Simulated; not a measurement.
# Li4Zn4P4, PBE: a self-consistent calculation at fixed positions

Program: an electronic-structure code (development build), plane waves with its own PAW datasets. The cell is a slab in vacuum. It was generated, and needn't be a real material.

## Input

Lengths are in Å, energies in eV and positions fractional. Keys for the starting density, mixing and convergence are left out.

```yaml
crystal:
  lattice:
    - [4.34081, 0.0, 0.0]
    - [-2.132217, -3.412985, 0.0]
    - [0.0, 0.0, 30.01420434]
  atoms:
    - { symbol: Li, position: [0.026392, 0.139238, 0.36466712] }
    - { symbol: Li, position: [0.619612, 0.301812, 0.49300829] }
    - { symbol: Li, position: [0.278955, 0.668412, 0.59766187] }
    - { symbol: Li, position: [0.940032, 0.006156, 0.71779063] }
    - { symbol: Zn, position: [0.630181, 0.351515, 0.31710244] }
    - { symbol: Zn, position: [0.261306, 0.678635, 0.43389721] }
    - { symbol: Zn, position: [0.996098, 0.043102, 0.54263248] }
    - { symbol: Zn, position: [0.561543, 0.370772, 0.67487537] }
    - { symbol: P, position: [0.913582, 0.979132, 0.28220938] }
    - { symbol: P, position: [0.640985, 0.3862, 0.39507756] }
    - { symbol: P, position: [0.258734, 0.694018, 0.51520705] }
    - { symbol: P, position: [0.000922, 9.7e-05, 0.63921558] }
kpoints:
  mp_grid: { grid: [5, 5, 1], shift: [0.5, 0.0, 0.0] }
magnetization:
  spin_polarized: false
scf:
  occupations: { method: fermi_dirac }
hamiltonian:
  pseudopotentials: { kind: paw }
  xc: pbe
basis:
  ecutwfc: 420
efield:
  axis: 3
  dipole_correction: true
```

## Result

- Free energy: -17119.2169 eV per cell, -1426.6014 eV per atom (its zero depends on the PAW datasets)
- Energy extrapolated to zero smearing: -17119.1074 eV per cell
- Valence electrons: 80
- k-points at the start of the run: 13
- Spin: not polarised

Electrons near each atom are the smooth valence density's integral over a sphere (radii in Å: Li 1.40, Zn 1.40, P 1.39). The spheres may overlap, only waves up to 11 Å⁻¹ are summed, and the values aren't ionic charges.

| Atom | Electrons |
|---|---|
| Li 1 | 2.90 |
| Li 2 | 2.98 |
| Li 3 | 2.75 |
| Li 4 | 2.65 |
| Zn 5 | 11.28 |
| Zn 6 | 11.13 |
| Zn 7 | 11.23 |
| Zn 8 | 11.22 |
| P 9 | 4.12 |
| P 10 | 4.45 |
| P 11 | 4.66 |
| P 12 | 4.46 |

Long-wave Fourier components of the smooth valence density, as its integral over the cell times exp(-iG·r), in electrons:

| h k l | d, Å | Re | Im |
|---|---|---|---|
| 0 0 1 | 30.014 | -53.7 | -3.28 |
| 0 0 2 | 15.007 | 4.77 | 2.03 |
| 0 0 3 | 10.005 | 16.7 | 0.68 |
| 0 0 4 | 7.504 | -1.60 | -0.11 |
| 0 0 5 | 6.003 | -16.6 | -1.33 |
| 0 0 6 | 5.002 | 11.3 | -2.12 |
| 0 0 7 | 4.288 | 9.40 | 9.88 |
| 0 0 8 | 3.752 | -21.8 | -15.4 |
| 1 0 0 | 3.681 | -1.34 | 1.70 |
| 1 0 1 | 3.654 | -0.17 | 6.74 |
| 1 0 -1 | 3.654 | -4.72 | 3.16 |
| 1 -1 0 | 3.644 | 5.81 | -9.46 |
| 1 -1 1 | 3.618 | -1.61 | 10.8 |
| 1 -1 -1 | 3.618 | -0.26 | -7.93 |

This state isn't known to be the ground state.
